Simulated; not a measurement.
# S4Cs2Fe2, r2SCAN +U: a self-consistent calculation at fixed positions

Program: an electronic-structure code (development build), plane waves with its own PAW datasets. The cell matches entry 1534325 of the Crystallography Open Database, at 1.012 times its volume per atom.

## Input

Lengths are in Å, energies in eV and positions fractional. Keys for the starting density, mixing and convergence are left out.

```yaml
crystal:
  lattice:
    - [-3.57979931, 5.98474162, 2.72124997]
    - [3.57979931, -5.98474162, 2.72124997]
    - [3.57979931, 5.98474162, -2.72124997]
  atoms:
    - { symbol: S, position: [0.0, 0.244, 0.244] }
    - { symbol: S, position: [0.0, 0.756, 0.756] }
    - { symbol: Cs, position: [0.329, 0.0, 0.329] }
    - { symbol: Cs, position: [0.671, 0.0, 0.671] }
    - { symbol: Fe, position: [0.242, 0.242, 0.0] }
    - { symbol: Fe, position: [0.758, 0.758, 0.0] }
    - { symbol: S, position: [0.651, 0.5, 0.151] }
    - { symbol: S, position: [0.349, 0.5, 0.849] }
kpoints:
  mp_grid: { grid: [4, 4, 3], shift: [0.5, 0.0, 0.0] }
magnetization:
  spin_polarized: true
scf:
  occupations: { method: fermi_dirac }
hamiltonian:
  pseudopotentials: { kind: paw }
  xc: r2scan
  hubbard:
    projectors: all-electron-ortho-atomic
    sites: [{ species: Fe, l: d, u_eff: 3.44 }]
basis:
  ecutwfc: 500
```

## Result

- Free energy: -23971.9963 eV per cell, -2996.4995 eV per atom (its zero depends on the PAW datasets)
- Energy extrapolated to zero smearing: -23971.9963 eV per cell
- Valence electrons: 74
- k-points at the start of the run: 24 (the crystal's symmetry wasn't imposed)
- Spin: collinear
- Total spin moment of the cell: about 0.0 μB

Electrons near each atom are the smooth valence density's integral over a sphere (radii in Å: S 1.32, Cs 1.40, Fe 1.40). The spheres may overlap, only waves up to 11 Å⁻¹ are summed, and the values aren't ionic charges. The spin moments are the program's own, from other spheres that don't overlap.

| Atom | Electrons | Spin moment, μB |
|---|---|---|
| S 1 | 5.47 | 0.00 |
| S 2 | 5.47 | 0.00 |
| Cs 3 | 6.68 | 0.00 |
| Cs 4 | 6.68 | 0.00 |
| Fe 5 | 15.76 | -3.54 |
| Fe 6 | 15.76 | 3.54 |
| S 7 | 5.42 | 0.00 |
| S 8 | 5.42 | 0.00 |

Long-wave Fourier components of the smooth valence density, as its integral over the cell times exp(-iG·r), in electrons:

| h k l | d, Å | Re | Im |
|---|---|---|---|
| 0 0 1 | 6.144 | 28.8 | 0.00 |
| 1 -1 0 | 6.144 | 28.8 | 0.00 |
| 1 -1 1 | 5.985 | 28.2 | 0.00 |
| 0 1 -1 | 4.954 | -0.28 | 0.00 |
| 1 0 0 | 4.954 | -0.28 | 0.00 |
| 0 1 0 | 4.333 | 3.45 | 0.00 |
| 1 0 -1 | 4.333 | 3.45 | 0.00 |
| 1 -1 -1 | 3.580 | 32.4 | 0.00 |
| 0 1 -2 | 3.510 | -0.61 | 0.00 |
| 1 0 1 | 3.510 | -0.61 | 0.00 |
| 2 -1 0 | 3.510 | -0.61 | 0.00 |
| 1 -2 1 | 3.510 | -0.61 | 0.00 |
| 1 -1 2 | 3.485 | 25.9 | 0.00 |
| 2 -2 1 | 3.485 | 25.9 | 0.00 |

This state isn't known to be the ground state.
